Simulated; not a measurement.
# Ta2C2, PBE with spin-orbit coupling: a self-consistent calculation at fixed positions

Program: an electronic-structure code (development build), plane waves with its own PAW datasets. The cell is a known structure type with other elements put in, then strained and with its atoms displaced. It was generated, and needn't be a real material.

## Input

Lengths are in Å, energies in eV and positions fractional. Keys for the starting density, mixing and convergence are left out.

```yaml
crystal:
  lattice:
    - [-0.018006, 2.955067, 0.028829]
    - [2.933569, -0.018006, -0.003229]
    - [1.463304, 1.419227, -4.997917]
  atoms:
    - { symbol: Ta, position: [0.934901, 0.017268, 0.001805] }
    - { symbol: Ta, position: [0.762475, 0.260574, 0.50497] }
    - { symbol: C, position: [0.508037, 0.478028, 0.009428] }
    - { symbol: C, position: [0.270716, 0.779797, 0.509831] }
kpoints:
  mp_grid: { grid: [6, 6, 4], shift: [0.5, 0.5, 0.5] }
magnetization:
  noncollinear: true
  spin_orbit: true
scf:
  occupations: { method: fermi_dirac, width: 0.0139 }
hamiltonian:
  pseudopotentials: { kind: paw_fr }
  xc: pbe
basis:
  ecutwfc: 420
```

## Result

- Free energy: -20409.0319 eV per cell, -5102.2580 eV per atom (its zero depends on the PAW datasets)
- Energy extrapolated to zero smearing: -20409.0312 eV per cell
- Valence electrons: 34
- k-points at the start of the run: 72
- Spin: spinor wavefunctions, with every site's spin moment under 0.01 μB

Electrons near each atom are the smooth valence density's integral over a sphere (radii in Å: Ta 1.40, C 1.06). The spheres may overlap, only waves up to 11 Å⁻¹ are summed, and the values aren't ionic charges.

| Atom | Electrons |
|---|---|
| Ta 1 | 12.16 |
| Ta 2 | 12.01 |
| C 3 | 4.24 |
| C 4 | 4.13 |

Long-wave Fourier components of the smooth valence density, as its integral over the cell times exp(-iG·r), in electrons:

| h k l | d, Å | Re | Im |
|---|---|---|---|
| 0 0 1 | 5.010 | 0.02 | 0.21 |
| 1 0 0 | 2.849 | 3.60 | 6.59 |
| 1 0 1 | 2.819 | 3.14 | -1.21 |
| 0 1 1 | 2.817 | 3.88 | 2.99 |
| 0 1 0 | 2.814 | 3.90 | -4.88 |
| 0 0 2 | 2.505 | 14.4 | -0.92 |
| 1 0 -1 | 2.235 | 2.25 | -0.90 |
| 0 1 2 | 2.206 | 2.53 | -3.25 |
| 0 1 -1 | 2.202 | 2.57 | 1.90 |
| 1 0 2 | 2.192 | 2.47 | 4.44 |
| 1 -1 0 | 2.095 | -0.53 | 1.52 |
| 1 1 1 | 2.069 | 0.06 | 2.22 |
| 1 -1 -1 | 1.943 | 8.33 | 1.62 |
| 1 -1 1 | 1.922 | 8.04 | 1.05 |

This state isn't known to be the ground state.
